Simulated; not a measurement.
# ZrTe4Ag2K2P, PBEsol: a self-consistent calculation at fixed positions

Program: an electronic-structure code (development build), plane waves with its own PAW datasets. The cell is a crystal's, with a point defect. It was generated, and needn't be a real material.

## Input

Lengths are in Å, energies in eV and positions fractional. Keys for the starting density, mixing and convergence are left out.

```yaml
crystal:
  lattice:
    - [6.528307, -0.033804, 0.021703]
    - [3.303537, -7.618519, 0.035113]
    - [-0.021736, 0.020857, -6.483401]
  atoms:
    - { symbol: Zr, position: [0.025244, 0.994811, 0.995412] }
    - { symbol: Te, position: [0.107128, 0.242201, 0.228855] }
    - { symbol: Te, position: [0.873715, 0.772897, 0.255294] }
    - { symbol: Te, position: [0.357748, 0.789911, 0.748002] }
    - { symbol: Te, position: [0.680053, 0.201726, 0.729881] }
    - { symbol: Ag, position: [0.999922, 0.004014, 0.510987] }
    - { symbol: Ag, position: [0.494456, 0.994312, 0.007072] }
    - { symbol: K, position: [0.543646, 0.488936, 0.257999] }
    - { symbol: K, position: [0.963069, 0.508025, 0.763296] }
    - { symbol: P, position: [0.459282, 0.891537, 0.409526] }
kpoints:
  mp_grid: { grid: [3, 3, 3], shift: [0.0, 0.5, 0.5] }
magnetization:
  spin_polarized: false
scf:
  occupations: { method: fermi_dirac }
  lower_state_search: "off"
hamiltonian:
  pseudopotentials: { kind: paw }
  xc: pbesol
basis:
  ecutwfc: 420
```

## Result

- Free energy: -50554.6142 eV per cell, -5055.4614 eV per atom (its zero depends on the PAW datasets)
- Energy extrapolated to zero smearing: -50554.5391 eV per cell
- Valence electrons: 137
- k-points at the start of the run: 14
- Spin: not polarised

Electrons near each atom are the smooth valence density's integral over a sphere (radii in Å: Zr 1.40, Te 1.40, Ag 1.40, K 1.40, P 1.39). The spheres may overlap, only waves up to 11 Å⁻¹ are summed, and the values aren't ionic charges.

| Atom | Electrons |
|---|---|
| Zr 1 | 10.05 |
| Te 2 | 14.15 |
| Te 3 | 14.13 |
| Te 4 | 14.26 |
| Te 5 | 14.21 |
| Ag 6 | 18.18 |
| Ag 7 | 18.03 |
| K 8 | 7.82 |
| K 9 | 7.79 |
| P 10 | 4.30 |

Long-wave Fourier components of the smooth valence density, as its integral over the cell times exp(-iG·r), in electrons:

| h k l | d, Å | Re | Im |
|---|---|---|---|
| 0 1 0 | 7.601 | 44.2 | 3.08 |
| 0 0 1 | 6.483 | 6.33 | -1.52 |
| 1 1 0 | 6.021 | 9.39 | -10.8 |
| 1 0 0 | 5.976 | 11.8 | 3.60 |
| 0 1 -1 | 4.948 | 5.61 | -5.04 |
| 0 1 1 | 4.917 | 6.01 | 2.59 |
| 1 1 -1 | 4.431 | -23.8 | -23.3 |
| 1 0 -1 | 4.402 | -17.0 | 10.9 |
| 1 1 1 | 4.393 | -24.0 | 18.6 |
| 1 0 1 | 4.386 | -18.0 | -18.3 |
| 1 2 0 | 4.023 | 8.75 | -4.83 |
| 1 -1 0 | 3.983 | -0.29 | 1.33 |
| 0 2 0 | 3.801 | 7.69 | 4.57 |
| 1 2 -1 | 3.433 | -22.7 | -47.3 |

This state isn't known to be the ground state.
